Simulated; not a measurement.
# Te6PdK2, r2SCAN: a self-consistent calculation at fixed positions

Program: an electronic-structure code (development build), plane waves with its own PAW datasets. The cell is a known structure type with other elements put in, then strained and with its atoms displaced. It was generated, and needn't be a real material.

## Input

Lengths are in Å, energies in eV and positions fractional. Keys for the starting density, mixing and convergence are left out.

```yaml
crystal:
  lattice:
    - [-0.020805, 5.331152, 5.346633]
    - [5.35048, -0.013444, 5.339272]
    - [5.358799, 5.33211, -0.021762]
  atoms:
    - { symbol: Te, position: [0.766537, 0.198616, 0.253879] }
    - { symbol: Te, position: [0.26387, 0.778727, 0.172367] }
    - { symbol: Te, position: [0.242619, 0.75551, 0.773915] }
    - { symbol: Te, position: [0.751054, 0.197941, 0.766132] }
    - { symbol: Te, position: [0.258508, 0.221611, 0.776842] }
    - { symbol: Te, position: [0.746147, 0.726794, 0.234787] }
    - { symbol: Pd, position: [0.993155, 0.984322, 0.03038] }
    - { symbol: K, position: [0.290774, 0.261321, 0.239409] }
    - { symbol: K, position: [0.758454, 0.74374, 0.756965] }
kpoints:
  mp_grid: { grid: [3, 3, 3], shift: [0.5, 0.5, 0.0] }
magnetization:
  spin_polarized: false
scf:
  occupations: { method: fermi_dirac }
  lower_state_search: "off"
hamiltonian:
  pseudopotentials: { kind: paw }
  xc: r2scan
basis:
  ecutwfc: 500
```

## Result

- Free energy: -52040.6958 eV per cell, -5782.2995 eV per atom (its zero depends on the PAW datasets)
- Energy extrapolated to zero smearing: -52040.5719 eV per cell
- Valence electrons: 132
- k-points at the start of the run: 14
- Spin: not polarised

Electrons near each atom are the smooth valence density's integral over a sphere (radii in Å: Te 1.40, Pd 1.40, K 1.40). The spheres may overlap, only waves up to 11 Å⁻¹ are summed, and the values aren't ionic charges.

| Atom | Electrons |
|---|---|
| Te 1 | 14.16 |
| Te 2 | 14.23 |
| Te 3 | 14.01 |
| Te 4 | 13.97 |
| Te 5 | 13.97 |
| Te 6 | 13.97 |
| Pd 7 | 17.95 |
| K 8 | 7.82 |
| K 9 | 7.83 |

Long-wave Fourier components of the smooth valence density, as its integral over the cell times exp(-iG·r), in electrons:

| h k l | d, Å | Re | Im |
|---|---|---|---|
| 0 0 1 | 6.192 | 29.9 | -1.77 |
| 1 0 0 | 6.191 | 14.4 | 1.05 |
| 0 1 0 | 6.180 | 27.4 | 2.84 |
| 1 1 1 | 6.159 | 17.9 | -1.33 |
| 0 1 1 | 5.365 | 26.9 | 7.45 |
| 1 1 0 | 5.354 | 26.6 | 4.38 |
| 1 0 1 | 5.338 | 28.1 | -8.36 |
| 1 0 -1 | 3.800 | 0.88 | -5.63 |
| 1 -1 0 | 3.789 | 4.22 | 0.07 |
| 0 1 -1 | 3.785 | 5.67 | 6.51 |
| 1 1 2 | 3.780 | 4.83 | -10.7 |
| 1 2 1 | 3.779 | 3.73 | -4.79 |
| 2 1 1 | 3.775 | 3.06 | -9.67 |
| 1 -1 -1 | 3.239 | 7.10 | 2.26 |

This state isn't known to be the ground state.
